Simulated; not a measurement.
# Lu2Ge2Al, r2SCAN: a self-consistent calculation at fixed positions

Program: an electronic-structure code (development build), plane waves with its own PAW datasets. The cell is a known structure type with other elements put in, then strained and with its atoms displaced. It was generated, and needn't be a real material.

## Input

Lengths are in Å, energies in eV and positions fractional. Keys for the starting density, mixing and convergence are left out.

```yaml
crystal:
  lattice:
    - [-0.006399, 0.000721, 4.143183]
    - [4.345434, -2.932408, 2.064351]
    - [4.346437, 2.924387, -2.077812]
  atoms:
    - { symbol: Lu, position: [0.433415, 0.771652, 0.692032] }
    - { symbol: Lu, position: [0.502052, 0.275673, 0.279186] }
    - { symbol: Ge, position: [0.874615, 0.715577, 0.358068] }
    - { symbol: Ge, position: [0.096947, 0.32721, 0.741327] }
    - { symbol: Al, position: [0.998549, 0.026059, 0.0105] }
kpoints:
  mp_grid: { grid: [5, 4, 4], shift: [0.0, 0.0, 0.5] }
magnetization:
  spin_polarized: false
scf:
  occupations: { method: cold, width: 0.1614 }
  lower_state_search: "off"
hamiltonian:
  pseudopotentials: { kind: paw }
  xc: r2scan
basis:
  ecutwfc: 500
```

## Result

- Free energy: -38635.6171 eV per cell, -7727.1234 eV per atom (its zero depends on the PAW datasets)
- Energy extrapolated to zero smearing: -38635.6204 eV per cell
- Valence electrons: 81
- k-points at the start of the run: 40
- Spin: not polarised

Electrons near each atom are the smooth valence density's integral over a sphere (radii in Å: Lu 1.40, Ge 1.40, Al 1.40). The spheres may overlap, only waves up to 11 Å⁻¹ are summed, and the values aren't ionic charges.

| Atom | Electrons |
|---|---|
| Lu 1 | 22.92 |
| Lu 2 | 22.86 |
| Ge 3 | 13.25 |
| Ge 4 | 13.32 |
| Al 5 | 2.12 |

Long-wave Fourier components of the smooth valence density, as its integral over the cell times exp(-iG·r), in electrons:

| h k l | d, Å | Re | Im |
|---|---|---|---|
| 0 1 0 | 4.862 | -7.01 | 0.91 |
| 0 0 1 | 4.853 | -17.9 | 1.49 |
| 0 1 1 | 4.346 | -17.0 | -8.05 |
| 1 0 -1 | 3.744 | -14.3 | -7.12 |
| 1 1 0 | 3.736 | -9.13 | 1.15 |
| 1 0 0 | 3.383 | -18.4 | -5.82 |
| 1 1 -1 | 3.382 | -38.9 | 0.40 |
| 0 1 -1 | 2.929 | 17.9 | -10.4 |
| 1 -1 -1 | 2.674 | 42.7 | 15.2 |
| 1 0 -2 | 2.671 | 28.4 | -1.04 |
| 1 2 0 | 2.667 | 27.9 | -2.42 |
| 1 1 1 | 2.665 | 40.8 | -0.96 |
| 0 2 1 | 2.599 | 4.22 | 1.21 |
| 0 1 2 | 2.595 | 11.9 | 5.09 |

This state isn't known to be the ground state.
